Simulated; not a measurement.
# TmB2Co3, r2SCAN: a self-consistent calculation at fixed positions

Program: an electronic-structure code (development build), plane waves with its own PAW datasets. The cell is strained, with displaced atoms. It was generated, and needn't be a real material.

## Input

Lengths are in Å, energies in eV and positions fractional. Keys for the starting density, mixing and convergence are left out.

```yaml
crystal:
  lattice:
    - [2.569946, 4.464286, -0.097136]
    - [-2.472061, 4.407773, -0.13114]
    - [0.020569, -0.079721, 3.079587]
  atoms:
    - { symbol: Tm, position: [0.927912, 0.078578, 0.027095], spin: 2.0 }
    - { symbol: B, position: [0.281608, 0.342347, 0.038279] }
    - { symbol: B, position: [0.68038, 0.660328, 0.99457] }
    - { symbol: Co, position: [0.499418, 0.487981, 0.518564], spin: 3.0 }
    - { symbol: Co, position: [0.506049, 0.98423, 0.491685], spin: 3.0 }
    - { symbol: Co, position: [0.988875, 0.500724, 0.388294], spin: 3.0 }
kpoints:
  mp_grid: { grid: [4, 4, 6], shift: [0.5, 0.0, 0.0] }
magnetization:
  spin_polarized: true
scf:
  occupations: { method: fermi_dirac }
hamiltonian:
  pseudopotentials: { kind: paw }
  xc: r2scan
basis:
  ecutwfc: 500
```

## Result

- Free energy: -28630.8846 eV per cell, -4771.8141 eV per atom (its zero depends on the PAW datasets)
- Energy extrapolated to zero smearing: -28630.8240 eV per cell
- Valence electrons: 80
- k-points at the start of the run: 48
- Spin: collinear
- Total spin moment of the cell: about 2.7 μB

Electrons near each atom are the smooth valence density's integral over a sphere (radii in Å: Tm 1.40, B 1.15, Co 1.39). The spheres may overlap, only waves up to 11 Å⁻¹ are summed, and the values aren't ionic charges. The spin moments are the program's own, from other spheres that don't overlap.

| Atom | Electrons | Spin moment, μB |
|---|---|---|
| Tm 1 | 21.05 | 1.73 |
| B 2 | 3.28 | -0.01 |
| B 3 | 3.18 | -0.02 |
| Co 4 | 17.13 | 0.71 |
| Co 5 | 17.18 | 0.69 |
| Co 6 | 17.80 | -0.19 |

Long-wave Fourier components of the smooth valence density, as the integral over the cell of the density times exp(-iG·r), in electrons:

| h k l | d, Å | Re | Im |
|---|---|---|---|
| 1 1 0 | 4.431 | 1.45 | -1.77 |
| 1 0 0 | 4.425 | 0.88 | 9.65 |
| 0 1 0 | 4.339 | -0.47 | -8.46 |
| 0 0 1 | 3.076 | -16.7 | -10.6 |
| 1 1 -1 | 2.591 | 22.1 | -7.71 |
| 2 1 0 | 2.574 | 3.28 | 3.90 |
| 0 1 -1 | 2.555 | 21.0 | -10.4 |
| 1 0 -1 | 2.542 | 24.7 | 15.3 |
| 1 2 0 | 2.524 | 2.76 | -9.80 |
| 1 -1 0 | 2.520 | -1.39 | 11.5 |
| 1 0 1 | 2.510 | 27.1 | -5.31 |
| 1 1 1 | 2.468 | 20.5 | 6.73 |
| 0 1 1 | 2.466 | 18.3 | -3.12 |
| 2 2 0 | 2.215 | 43.1 | 3.19 |

A later search on this cell and these settings reached a state 5.0 meV per atom lower, so the state above isn't the ground state. An open f shell has many self-consistent states, and a run often ends in a higher one.
